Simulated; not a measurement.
# Cs2Ag4, PBE: a self-consistent calculation at fixed positions

Program: an electronic-structure code (development build), plane waves with its own PAW datasets. The cell is a known structure type with other elements put in, at an estimated volume. It was generated, and needn't be a real material.

## Input

Lengths are in Å, energies in eV and positions fractional. Keys for the starting density, mixing and convergence are left out.

```yaml
crystal:
  lattice:
    - [-2.547059, 4.137511, 4.339945]
    - [5.094118, 0.0, 0.0]
    - [2.547059, 4.137511, -4.339945]
  atoms:
    - { symbol: Cs, position: [0.78875, 0.53875, 0.71125] }
    - { symbol: Cs, position: [0.21125, 0.46125, 0.28875] }
    - { symbol: Ag, position: [0.61225, 0.16449, 0.28327] }
    - { symbol: Ag, position: [0.21673, 0.16449, 0.88775] }
    - { symbol: Ag, position: [0.38775, 0.83551, 0.71673] }
    - { symbol: Ag, position: [0.78327, 0.83551, 0.11225] }
kpoints:
  mp_grid: { grid: [3, 4, 3], shift: [0.5, 0.0, 0.5] }
magnetization:
  spin_polarized: false
scf:
  occupations: { method: fermi_dirac }
  lower_state_search: "off"
hamiltonian:
  pseudopotentials: { kind: paw }
  xc: pbe
basis:
  ecutwfc: 420
```

## Result

- Free energy: -41702.6945 eV per cell, -6950.4491 eV per atom (its zero depends on the PAW datasets)
- Energy extrapolated to zero smearing: -41702.6597 eV per cell
- Valence electrons: 94
- k-points at the start of the run: 14
- Spin: not polarised

Electrons near each atom are the smooth valence density's integral over a sphere (radii in Å: Cs 1.40, Ag 1.40). The spheres may overlap, only waves up to 11 Å⁻¹ are summed, and the values aren't ionic charges.

| Atom | Electrons |
|---|---|
| Cs 1 | 6.71 |
| Cs 2 | 6.71 |
| Ag 3 | 17.97 |
| Ag 4 | 17.97 |
| Ag 5 | 17.97 |
| Ag 6 | 17.97 |

Long-wave Fourier components of the smooth valence density, as its integral over the cell times exp(-iG·r), in electrons:

| h k l | d, Å | Re | Im |
|---|---|---|---|
| 0 0 1 | 5.989 | 15.7 | 0.00 |
| 1 0 0 | 5.989 | -15.7 | 0.00 |
| 0 1 0 | 4.393 | 21.8 | 0.00 |
| 1 -1 -1 | 4.393 | 21.8 | 0.00 |
| 1 0 -1 | 4.340 | -20.4 | 0.00 |
| 1 0 1 | 4.138 | 38.5 | 0.00 |
| 0 1 -1 | 3.068 | 17.5 | 0.00 |
| 1 1 0 | 3.068 | -17.5 | 0.00 |
| 1 -1 -2 | 3.068 | 17.5 | 0.00 |
| 2 -1 -1 | 3.068 | -17.5 | 0.00 |
| 0 1 2 | 3.012 | 26.4 | 0.00 |
| 1 1 1 | 3.012 | 26.4 | 0.00 |
| 1 -1 1 | 3.012 | 26.4 | 0.00 |
| 2 -1 0 | 3.012 | 26.4 | 0.00 |

This state isn't known to be the ground state.
